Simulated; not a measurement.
# Ir2, r2SCAN: a self-consistent calculation at fixed positions

Program: an electronic-structure code (development build), plane waves with its own PAW datasets. The cell is a known structure type with other elements put in, at an estimated volume. It was generated, and needn't be a real material.

## Input

Lengths are in Å, energies in eV and positions fractional. Keys for the starting density, mixing and convergence are left out.

```yaml
crystal:
  lattice:
    - [1.395996, 2.417932, 0.0]
    - [-1.395996, 2.417932, 0.0]
    - [0.0, 0.0, 4.440128]
  atoms:
    - { symbol: Ir, position: [0.3333, 0.3334, 0.25] }
    - { symbol: Ir, position: [0.6666, 0.6667, 0.75] }
kpoints:
  mp_grid: { grid: [7, 7, 4], shift: [0.0, 0.0, 0.5] }
magnetization:
  spin_polarized: false
scf:
  occupations: { method: gaussian, width: 0.0168 }
  lower_state_search: "off"
hamiltonian:
  pseudopotentials: { kind: paw }
  xc: r2scan
basis:
  ecutwfc: 500
```

## Result

- Free energy: -23897.1733 eV per cell, -11948.5867 eV per atom (its zero depends on the PAW datasets)
- Energy extrapolated to zero smearing: -23897.1729 eV per cell
- Valence electrons: 34
- k-points at the start of the run: 32
- Spin: not polarised

Electrons near each atom are the smooth valence density's integral over a sphere (radii in Å: Ir 1.40). The spheres may overlap, only waves up to 11 Å⁻¹ are summed, and the values aren't ionic charges.

| Atom | Electrons |
|---|---|
| Ir 1 | 16.05 |
| Ir 2 | 16.05 |

Long-wave Fourier components of the smooth valence density, as its integral over the cell times exp(-iG·r), in electrons:

| h k l | d, Å | Re | Im |
|---|---|---|---|
| 0 1 0 | 2.418 | -7.68 | 0.00 |
| 1 0 0 | 2.418 | -7.68 | 0.00 |
| 1 1 0 | 2.418 | -7.68 | 0.00 |
| 0 0 2 | 2.220 | -13.5 | 0.00 |
| 0 1 1 | 2.123 | -10.9 | 0.00 |
| 0 1 -1 | 2.123 | 10.9 | 0.00 |
| 1 0 1 | 2.123 | -10.9 | 0.00 |
| 1 0 -1 | 2.123 | 10.9 | 0.00 |
| 1 1 1 | 2.123 | 10.9 | 0.00 |
| 1 1 -1 | 2.123 | -10.9 | 0.00 |
| 0 1 2 | 1.635 | 3.66 | 0.00 |
| 0 1 -2 | 1.635 | 3.66 | 0.00 |
| 1 0 2 | 1.635 | 3.66 | 0.00 |
| 1 0 -2 | 1.635 | 3.66 | 0.00 |

This state isn't known to be the ground state.
